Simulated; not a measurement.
# Mn2, PBEsol: a self-consistent calculation at fixed positions

Program: an electronic-structure code (development build), plane waves with its own PAW datasets. The cell is a known structure type with other elements put in, at an estimated volume. It was generated, and needn't be a real material.

## Input

Lengths are in Å, energies in eV and positions fractional. Keys for the starting density, mixing and convergence are left out.

```yaml
crystal:
  lattice:
    - [2.74504916, -0.02391442, 0.01192048]
    - [-0.02067996, 2.73111698, 0.00900144]
    - [0.1000071, -0.06375673, 3.98458447]
  atoms:
    - { symbol: Mn, position: [0.968195604, 0.005550895, 0.003138468], spin: 2.68, spin_axis: [0.0, 0.0, 1.0] }
    - { symbol: Mn, position: [0.50763508, 0.490780242, 0.507079785], spin: 2.68, spin_axis: [1.0, 0.0, 0.0] }
kpoints:
  mp_grid: { grid: [7, 7, 5], shift: [0.0, 0.0, 0.0] }
magnetization:
  noncollinear: true
  spin_orbit: false
scf:
  occupations: { method: fermi_dirac }
hamiltonian:
  pseudopotentials: { kind: paw }
  xc: pbesol
basis:
  ecutwfc: 420
```

## Result

The moments were held by a constraint that the input above leaves out: spin_locking {"lock_directions": true}.

- Free energy: -7736.2405 eV per cell, -3868.1202 eV per atom (its zero depends on the PAW datasets)
- Energy extrapolated to zero smearing: -7736.1865 eV per cell
- Valence electrons: 30
- k-points at the start of the run: 123
- Spin: spinor wavefunctions
- Total spin moment of the cell: about (3.1, 0.0, 3.1) μB

Electrons near each atom are the smooth valence density's integral over a sphere (radii in Å: Mn 1.40). The spheres may overlap, only waves up to 11 Å⁻¹ are summed, and the values aren't ionic charges. The spin moments are the program's own, under a smooth weight round each atom that overlaps its neighbours', so an atom can show some of a neighbour's spin and they needn't add up to the total.

| Atom | Electrons | Spin moment (x, y, z), μB |
|---|---|---|
| Mn 1 | 14.32 | 0.03, 0.00, 2.88 |
| Mn 2 | 14.32 | 2.88, 0.00, 0.03 |

Long-wave Fourier components of the smooth valence density, as its integral over the cell times exp(-iG·r), in electrons:

| h k l | d, Å | Re | Im |
|---|---|---|---|
| 0 0 1 | 3.984 | 0.01 | 0.30 |
| 1 0 0 | 2.744 | -0.18 | 2.42 |
| 0 1 0 | 2.731 | 0.01 | -0.91 |
| 1 0 1 | 2.291 | 16.8 | 0.73 |
| 0 1 -1 | 2.266 | 16.7 | 0.73 |
| 0 1 1 | 2.240 | 16.6 | -0.34 |
| 1 0 -1 | 2.229 | 16.3 | 1.77 |
| 0 0 2 | 1.992 | 14.9 | -0.95 |
| 1 -1 0 | 1.951 | 14.3 | 0.92 |
| 1 1 0 | 1.920 | 14.2 | 1.25 |
| 1 -1 1 | 1.773 | -0.08 | 2.37 |
| 1 1 1 | 1.738 | -0.06 | 1.14 |
| 1 -1 -1 | 1.732 | -0.19 | 1.99 |
| 1 1 -1 | 1.722 | -0.10 | 0.82 |
